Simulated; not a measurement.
# Sn4Cu4La2, PBE: a self-consistent calculation at fixed positions

Program: an electronic-structure code (development build), plane waves with its own PAW datasets. The cell is disordered. It was generated, and needn't be a real material.

## Input

Lengths are in Å, energies in eV and positions fractional. Keys for the starting density, mixing and convergence are left out.

```yaml
crystal:
  lattice:
    - [6.109028, -0.087106, -0.137899]
    - [0.040282, 6.257425, -0.499859]
    - [0.774768, 1.166215, 6.124097]
  atoms:
    - { symbol: Sn, position: [0.273186, 0.234726, 0.057781] }
    - { symbol: Sn, position: [0.622026, 0.525856, 0.410538] }
    - { symbol: Cu, position: [0.016988, 0.358102, 0.393173] }
    - { symbol: Cu, position: [0.706897, 0.327603, 0.051283] }
    - { symbol: La, position: [0.58461, 0.843232, 0.000738] }
    - { symbol: La, position: [0.361325, 0.033663, 0.52249] }
    - { symbol: Sn, position: [0.085467, 0.705502, 0.10841] }
    - { symbol: Sn, position: [0.857496, 0.963844, 0.370295] }
    - { symbol: Cu, position: [0.893552, 0.579875, 0.715094] }
    - { symbol: Cu, position: [0.320201, 0.554536, 0.738225] }
kpoints:
  mp_grid: { grid: [3, 3, 3], shift: [0.0, 0.0, 0.5] }
magnetization:
  spin_polarized: false
scf:
  occupations: { method: fermi_dirac }
  lower_state_search: "off"
hamiltonian:
  pseudopotentials: { kind: paw }
  xc: pbe
basis:
  ecutwfc: 420
```

## Result

- Free energy: -63097.5565 eV per cell, -6309.7557 eV per atom (its zero depends on the PAW datasets)
- Energy extrapolated to zero smearing: -63097.4747 eV per cell
- Valence electrons: 154
- k-points at the start of the run: 14
- Spin: not polarised

Electrons near each atom are the smooth valence density's integral over a sphere (radii in Å: Sn 1.40, Cu 1.40, La 1.40). The spheres may overlap, only waves up to 11 Å⁻¹ are summed, and the values aren't ionic charges.

| Atom | Electrons |
|---|---|
| Sn 1 | 12.31 |
| Sn 2 | 12.36 |
| Cu 3 | 18.52 |
| Cu 4 | 18.32 |
| La 5 | 8.35 |
| La 6 | 8.26 |
| Sn 7 | 12.31 |
| Sn 8 | 12.39 |
| Cu 9 | 18.34 |
| Cu 10 | 18.41 |

Long-wave Fourier components of the smooth valence density, as its integral over the cell times exp(-iG·r), in electrons:

| h k l | d, Å | Re | Im |
|---|---|---|---|
| 0 1 0 | 6.240 | -41.2 | -5.45 |
| 0 0 1 | 6.214 | 0.05 | -7.67 |
| 1 0 0 | 6.080 | 14.1 | 7.67 |
| 0 1 1 | 4.665 | -17.9 | -24.8 |
| 1 0 1 | 4.581 | -0.98 | -11.9 |
| 1 -1 0 | 4.392 | -9.72 | -4.65 |
| 1 1 0 | 4.319 | -7.97 | -1.38 |
| 0 1 -1 | 4.180 | 23.3 | 16.1 |
| 1 0 -1 | 4.144 | -25.5 | 7.26 |
| 1 1 1 | 3.818 | 2.58 | 7.76 |
| 1 -1 -1 | 3.595 | -9.74 | -11.2 |
| 1 -1 1 | 3.578 | -8.60 | -19.7 |
| 1 1 -1 | 3.325 | 18.7 | 19.6 |
| 0 2 0 | 3.120 | 10.2 | 1.94 |

This state isn't known to be the ground state.
